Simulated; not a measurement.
# Pd3Cm, r2SCAN: a self-consistent calculation at fixed positions

Program: an electronic-structure code (development build), plane waves with its own PAW datasets. The cell is strained, with displaced atoms. It was generated, and needn't be a real material.

## Input

Lengths are in Å, energies in eV and positions fractional. Keys for the starting density, mixing and convergence are left out.

```yaml
crystal:
  lattice:
    - [4.251015, 0.074528, -0.06326]
    - [0.074528, 4.293652, 0.060395]
    - [-0.06326, 0.060395, 4.04147]
  atoms:
    - { symbol: Pd, position: [0.007545, 0.500298, 0.501893], spin: 1.0 }
    - { symbol: Pd, position: [0.488213, 0.984842, 0.493474], spin: -1.0 }
    - { symbol: Pd, position: [0.510445, 0.497697, 0.992389], spin: 1.0 }
    - { symbol: Cm, position: [0.991838, 0.990136, 0.994164], spin: -7.0 }
kpoints:
  mp_grid: { grid: [4, 4, 5], shift: [0.0, 0.0, 0.5] }
magnetization:
  spin_polarized: true
scf:
  occupations: { method: fermi_dirac }
hamiltonian:
  pseudopotentials: { kind: paw }
  xc: r2scan
basis:
  ecutwfc: 500
```

## Result

- Free energy: -37159.8277 eV per cell, -9289.9569 eV per atom (its zero depends on the PAW datasets)
- Energy extrapolated to zero smearing: -37159.8095 eV per cell
- Valence electrons: 72
- k-points at the start of the run: 42
- Spin: collinear
- Total spin moment of the cell: about -7.1 μB

Electrons near each atom are the smooth valence density's integral over a sphere (radii in Å: Pd 1.40, Cm 1.40). The spheres may overlap, only waves up to 11 Å⁻¹ are summed, and the values aren't ionic charges. The spin moments are the program's own, from other spheres that don't overlap.

| Atom | Electrons | Spin moment, μB |
|---|---|---|
| Pd 1 | 17.33 | -0.01 |
| Pd 2 | 17.33 | -0.02 |
| Pd 3 | 17.31 | -0.01 |
| Cm 4 | 15.46 | -6.75 |

Long-wave Fourier components of the smooth valence density, as its integral over the cell times exp(-iG·r), in electrons:

| h k l | d, Å | Re | Im |
|---|---|---|---|
| 0 1 0 | 4.290 | -1.84 | 1.99 |
| 1 0 0 | 4.247 | -1.72 | -0.15 |
| 0 0 1 | 4.039 | -1.84 | 0.71 |
| 1 1 0 | 3.074 | -2.01 | -0.93 |
| 0 1 1 | 2.986 | -2.05 | -1.53 |
| 1 0 -1 | 2.974 | -2.05 | 2.25 |
| 1 -1 0 | 2.966 | -2.16 | -0.27 |
| 0 1 -1 | 2.898 | -2.13 | 0.11 |
| 1 0 1 | 2.882 | -2.24 | 2.98 |
| 1 1 -1 | 2.447 | 36.3 | 0.49 |
| 1 1 1 | 2.444 | 36.0 | 2.50 |
| 1 -1 -1 | 2.441 | 36.2 | -2.49 |
| 1 -1 1 | 2.344 | 34.5 | -0.45 |
| 0 2 0 | 2.145 | 30.6 | 2.52 |

This state isn't known to be the ground state. An open f shell has many self-consistent states, and a run often ends in a higher one.
